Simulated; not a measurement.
# Be6Cs2Sb2, revPBE: a self-consistent calculation at fixed positions

Program: an electronic-structure code (development build), plane waves with its own PAW datasets. The cell is disordered. It was generated, and needn't be a real material.

## Input

Lengths are in Å, energies in eV and positions fractional. Keys for the starting density, mixing and convergence are left out.

```yaml
crystal:
  lattice:
    - [6.103304, 0.14761, -0.755885]
    - [0.152798, 6.450301, 0.373909]
    - [-0.182549, -0.838349, 5.722175]
  atoms:
    - { symbol: Be, position: [0.770441, 0.719921, 0.564904] }
    - { symbol: Be, position: [0.493213, 0.424083, 0.786273] }
    - { symbol: Be, position: [0.466826, 0.186588, 0.025171] }
    - { symbol: Be, position: [0.914272, 0.714311, 0.241723] }
    - { symbol: Be, position: [0.012887, 0.035026, 0.20951] }
    - { symbol: Be, position: [0.695595, 0.918503, 0.024987] }
    - { symbol: Cs, position: [0.003466, 0.373479, 0.860066] }
    - { symbol: Cs, position: [0.292568, 0.845594, 0.635997] }
    - { symbol: Sb, position: [0.510135, 0.565162, 0.200958] }
    - { symbol: Sb, position: [0.59122, 0.202858, 0.446705] }
kpoints:
  mp_grid: { grid: [3, 3, 3], shift: [0.5, 0.5, 0.0] }
magnetization:
  spin_polarized: false
scf:
  occupations: { method: fermi_dirac }
  lower_state_search: "off"
hamiltonian:
  pseudopotentials: { kind: paw }
  xc: revpbe
basis:
  ecutwfc: 420
```

## Result

- Free energy: -24886.5882 eV per cell, -2488.6588 eV per atom (its zero depends on the PAW datasets)
- Energy extrapolated to zero smearing: -24886.4821 eV per cell
- Valence electrons: 60
- k-points at the start of the run: 14
- Spin: not polarised

Electrons near each atom are the smooth valence density's integral over a sphere (radii in Å: Be 1.31, Cs 1.40, Sb 1.40). The spheres may overlap, only waves up to 11 Å⁻¹ are summed, and the values aren't ionic charges.

| Atom | Electrons |
|---|---|
| Be 1 | 1.49 |
| Be 2 | 1.73 |
| Be 3 | 1.83 |
| Be 4 | 1.71 |
| Be 5 | 1.42 |
| Be 6 | 1.64 |
| Cs 7 | 6.75 |
| Cs 8 | 6.77 |
| Sb 9 | 13.20 |
| Sb 10 | 13.13 |

Long-wave Fourier components of the smooth valence density, as its integral over the cell times exp(-iG·r), in electrons:

| h k l | d, Å | Re | Im |
|---|---|---|---|
| 0 1 0 | 6.435 | -7.62 | -5.22 |
| 1 0 0 | 6.074 | -19.4 | 4.45 |
| 0 0 1 | 5.695 | -5.98 | -7.79 |
| 1 0 -1 | 4.515 | 1.40 | -16.8 |
| 1 1 0 | 4.478 | 11.6 | 0.95 |
| 0 1 -1 | 4.452 | -10.2 | -1.42 |
| 1 -1 0 | 4.359 | -3.00 | -3.21 |
| 0 1 1 | 4.100 | -7.26 | 11.2 |
| 1 0 1 | 3.869 | 13.4 | 10.6 |
| 1 1 -1 | 3.855 | -7.70 | 0.51 |
| 1 -1 -1 | 3.555 | 10.8 | 21.5 |
| 1 -1 1 | 3.375 | 9.99 | -1.27 |
| 1 1 1 | 3.260 | 0.02 | -17.4 |
| 0 2 0 | 3.218 | -3.15 | -5.60 |

This state isn't known to be the ground state.
